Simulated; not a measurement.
# Ru2AlNbMgK2H4, a composed functional: a self-consistent calculation at fixed positions

Program: an electronic-structure code (development build), plane waves with its own PAW datasets. The cell is a stack of two films. It was generated, and needn't be a real material.

## Input

Lengths are in Å, energies in eV and positions fractional. Keys for the starting density, mixing and convergence are left out.

```yaml
crystal:
  lattice:
    - [4.320276, -0.016504, 0.014444]
    - [-0.016504, 4.358679, 0.001335]
    - [0.033299, 0.003077, 9.941311]
  atoms:
    - { symbol: Ru, position: [0.393778, 0.062944, 0.083025] }
    - { symbol: Ru, position: [0.888087, 0.53271, 0.082601] }
    - { symbol: Al, position: [0.908508, 0.038485, 0.250023] }
    - { symbol: Nb, position: [0.387948, 0.54096, 0.256296] }
    - { symbol: Mg, position: [0.887458, 0.833443, 0.901112] }
    - { symbol: K, position: [0.856867, 0.809047, 0.439766] }
    - { symbol: K, position: [0.381977, 0.277414, 0.705298] }
    - { symbol: H, position: [0.870778, 0.805456, 0.697126] }
    - { symbol: H, position: [0.376799, 0.330127, 0.441057] }
    - { symbol: H, position: [0.371501, 0.804826, 0.893403] }
    - { symbol: H, position: [0.855256, 0.319867, 0.90447] }
kpoints:
  mp_grid: { grid: [4, 4, 2], shift: [0.5, 0.5, 0.0] }
magnetization:
  spin_polarized: true
scf:
  occupations: { method: fermi_dirac }
hamiltonian:
  pseudopotentials: { kind: paw }
  xc:
    exchange: { pbe: { weight: 1.0, kappa: 0.922, mu: 0.1953 } }
    correlation: { pbesol: 1.0 }
basis:
  ecutwfc: 420
```

## Result

- Free energy: -21878.2225 eV per cell, -1988.9293 eV per atom (its zero depends on the PAW datasets)
- Energy extrapolated to zero smearing: -21878.1320 eV per cell
- Valence electrons: 80
- k-points at the start of the run: 16
- Spin: collinear, with every site's spin moment under 0.01 μB

Electrons near each atom are the smooth valence density's integral over a sphere (radii in Å: Ru 1.40, Al 1.40, Nb 1.40, Mg 1.40, K 1.40, H 0.66). The spheres may overlap, only waves up to 11 Å⁻¹ are summed, and the values aren't ionic charges.

| Atom | Electrons |
|---|---|
| Ru 1 | 14.93 |
| Ru 2 | 15.13 |
| Al 3 | 2.37 |
| Nb 4 | 11.25 |
| Mg 5 | 9.30 |
| K 6 | 8.09 |
| K 7 | 7.83 |
| H 8 | 0.62 |
| H 9 | 0.62 |
| H 10 | 0.60 |
| H 11 | 0.62 |

Long-wave Fourier components of the smooth valence density, as its integral over the cell times exp(-iG·r), in electrons:

| h k l | d, Å | Re | Im |
|---|---|---|---|
| 0 0 1 | 9.941 | 24.1 | -17.7 |
| 0 0 2 | 4.971 | 3.97 | -11.1 |
| 0 1 0 | 4.359 | -3.24 | 6.65 |
| 1 0 0 | 4.320 | -0.78 | 1.19 |
| 0 1 1 | 3.993 | 5.05 | 9.01 |
| 0 1 -1 | 3.991 | -2.26 | -7.97 |
| 1 0 1 | 3.972 | 0.12 | 6.04 |
| 1 0 -1 | 3.953 | 5.89 | -2.41 |
| 0 0 3 | 3.314 | 0.47 | -14.0 |
| 0 1 2 | 3.278 | -4.28 | 11.2 |
| 0 1 -2 | 3.276 | 21.9 | 1.68 |
| 1 0 2 | 3.272 | 3.75 | 20.2 |
| 1 0 -2 | 3.250 | 19.7 | 2.79 |
| 1 -1 0 | 3.080 | 9.37 | -17.6 |

This state isn't known to be the ground state.
